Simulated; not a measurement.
# CeO3Ti, PBEsol with spin-orbit coupling: a self-consistent calculation at fixed positions

Program: an electronic-structure code (development build), plane waves with its own PAW datasets. The cell is a known structure type with other elements put in, at an estimated volume. It was generated, and needn't be a real material.

## Input

Lengths are in Å, energies in eV and positions fractional. Keys for the starting density, mixing and convergence are left out.

```yaml
crystal:
  lattice:
    - [3.89678155, 0.0, 0.0]
    - [0.0, 3.89678155, 0.0]
    - [0.0, 0.0, 3.89678155]
  atoms:
    - { symbol: Ce, position: [0.0, 0.0, 0.0], spin: 1, spin_axis: [-0.76638, -0.60807, -0.20716] }
    - { symbol: O, position: [0.5, 0.5, 0.0] }
    - { symbol: O, position: [0.0, 0.5, 0.5] }
    - { symbol: O, position: [0.5, 0.0, 0.5] }
    - { symbol: Ti, position: [0.5, 0.5, 0.5], spin: 1, spin_axis: [-0.76638, -0.60807, -0.20716] }
kpoints:
  mp_grid: { grid: [5, 5, 5], shift: [0.0, 0.0, 0.0] }
magnetization:
  noncollinear: true
  spin_orbit: true
scf:
  occupations: { method: fermi_dirac }
hamiltonian:
  pseudopotentials: { kind: paw_fr }
  xc: pbesol
basis:
  ecutwfc: 420
```

## Result

- Free energy: -10655.3752 eV per cell, -2131.0750 eV per atom (its zero depends on the PAW datasets)
- Energy extrapolated to zero smearing: -10655.2569 eV per cell
- Valence electrons: 42
- k-points at the start of the run: 63
- Spin: spinor wavefunctions
- Total spin moment of the cell: about (-0.8, -0.8, -0.8) μB

Electrons near each atom are the smooth valence density's integral over a sphere (radii in Å: Ce 1.40, O 0.95, Ti 1.40). The spheres may overlap, only waves up to 11 Å⁻¹ are summed, and the values aren't ionic charges. The spin moments are the program's own, under a smooth weight round each atom that overlaps its neighbours', so an atom can show some of a neighbour's spin and they needn't add up to the total.

| Atom | Electrons | Spin moment (x, y, z), μB |
|---|---|---|
| Ce 1 | 9.28 | -0.54, -0.57, -0.57 |
| O 2 | 5.73 | -0.02, -0.02, -0.02 |
| O 3 | 5.73 | -0.02, -0.02, -0.02 |
| O 4 | 5.73 | -0.02, -0.02, -0.02 |
| Ti 5 | 12.31 | -0.10, -0.11, -0.11 |

Long-wave Fourier components of the smooth valence density, as the integral over the cell of the density times exp(-iG·r), in electrons:

| h k l | d, Å | Re | Im |
|---|---|---|---|
| 0 0 1 | 3.897 | -7.17 | 0.00 |
| 0 1 0 | 3.897 | -7.17 | 0.00 |
| 1 0 0 | 3.897 | -7.17 | 0.00 |
| 0 1 1 | 2.755 | 6.53 | 0.00 |
| 0 1 -1 | 2.755 | 6.53 | 0.00 |
| 1 0 1 | 2.755 | 6.53 | 0.00 |
| 1 0 -1 | 2.755 | 6.53 | 0.00 |
| 1 1 0 | 2.755 | 6.53 | 0.00 |
| 1 -1 0 | 2.755 | 6.53 | 0.00 |
| 1 1 1 | 2.250 | 7.45 | 0.00 |
| 1 1 -1 | 2.250 | 7.45 | 0.00 |
| 1 -1 1 | 2.250 | 7.45 | 0.00 |
| 1 -1 -1 | 2.250 | 7.45 | 0.00 |
| 0 0 2 | 1.948 | 14.8 | 0.00 |

This state isn't known to be the ground state. An open f shell has many self-consistent states, and a run often ends in a higher one.
